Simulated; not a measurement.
# Ni2TbP2, r2SCAN +U: a self-consistent calculation at fixed positions

Program: an electronic-structure code (development build), plane waves with its own PAW datasets. The cell is a known structure type with other elements put in, at an estimated volume. It was generated, and needn't be a real material.

## Input

Lengths are in Å, energies in eV and positions fractional. Keys for the starting density, mixing and convergence are left out.

```yaml
crystal:
  lattice:
    - [0.0, 4.08721946, 0.0]
    - [4.08721946, 0.0, 0.0]
    - [2.04361024, 2.04361024, -4.92573008]
  atoms:
    - { symbol: Ni, position: [0.75, 0.25, 0.5], spin: 2.0 }
    - { symbol: Ni, position: [0.25, 0.75, 0.5], spin: 2.0 }
    - { symbol: Tb, position: [0.0, 0.0, 0.0], spin: 6.0 }
    - { symbol: P, position: [0.372, 0.372, 0.256] }
    - { symbol: P, position: [0.628, 0.628, 0.744] }
kpoints:
  mp_grid: { grid: [5, 5, 4], shift: [0.5, 0.5, 0.5] }
magnetization:
  spin_polarized: true
scf:
  occupations: { method: gaussian, width: 0.0247 }
  lower_state_search: full
hamiltonian:
  pseudopotentials: { kind: paw }
  xc: r2scan
  hubbard:
    projectors: all-electron-ortho-atomic
    sites:
      - { species: Ni, l: d, u_eff: 6.53 }
      - { species: Tb, l: f, u_eff: 6.64 }
basis:
  ecutwfc: 500
```

## Result

- Free energy: -23164.9505 eV per cell, -4632.9901 eV per atom (its zero depends on the PAW datasets)
- Energy extrapolated to zero smearing: -23164.9504 eV per cell
- Valence electrons: 65
- k-points at the start of the run: 50 (the crystal's symmetry wasn't imposed)
- Spin: collinear
- Total spin moment of the cell: about 4.2 μB

Electrons near each atom are the smooth valence density's integral over a sphere (radii in Å: Ni 1.38, Tb 1.40, P 1.39). The spheres may overlap, only waves up to 11 Å⁻¹ are summed, and the values aren't ionic charges. The spin moments are the program's own, from other spheres that don't overlap.

| Atom | Electrons | Spin moment, μB |
|---|---|---|
| Ni 1 | 17.76 | -0.96 |
| Ni 2 | 17.76 | -0.96 |
| Tb 3 | 16.62 | 6.13 |
| P 4 | 4.75 | -0.04 |
| P 5 | 4.75 | -0.04 |

Long-wave Fourier components of the smooth valence density, as its integral over the cell times exp(-iG·r), in electrons:

| h k l | d, Å | Re | Im |
|---|---|---|---|
| 0 0 1 | 4.926 | -17.2 | 0.00 |
| 0 1 1 | 3.775 | 9.65 | 0.02 |
| 1 0 1 | 3.775 | 9.65 | -0.02 |
| 0 1 0 | 3.775 | 9.66 | 0.02 |
| 1 0 0 | 3.775 | 9.66 | -0.02 |
| 1 -1 0 | 2.890 | -12.4 | 0.01 |
| 1 1 1 | 2.890 | -12.6 | 0.00 |
| 0 1 2 | 2.560 | 11.7 | -0.09 |
| 1 0 2 | 2.560 | 11.7 | 0.09 |
| 0 1 -1 | 2.560 | 11.7 | -0.09 |
| 1 0 -1 | 2.560 | 11.7 | 0.09 |
| 1 1 2 | 2.493 | 34.4 | 0.00 |
| 1 -1 1 | 2.493 | 34.3 | 0.01 |
| 1 -1 -1 | 2.493 | 34.3 | 0.01 |

This state isn't known to be the ground state. An open f shell has many self-consistent states, and a run often ends in a higher one.
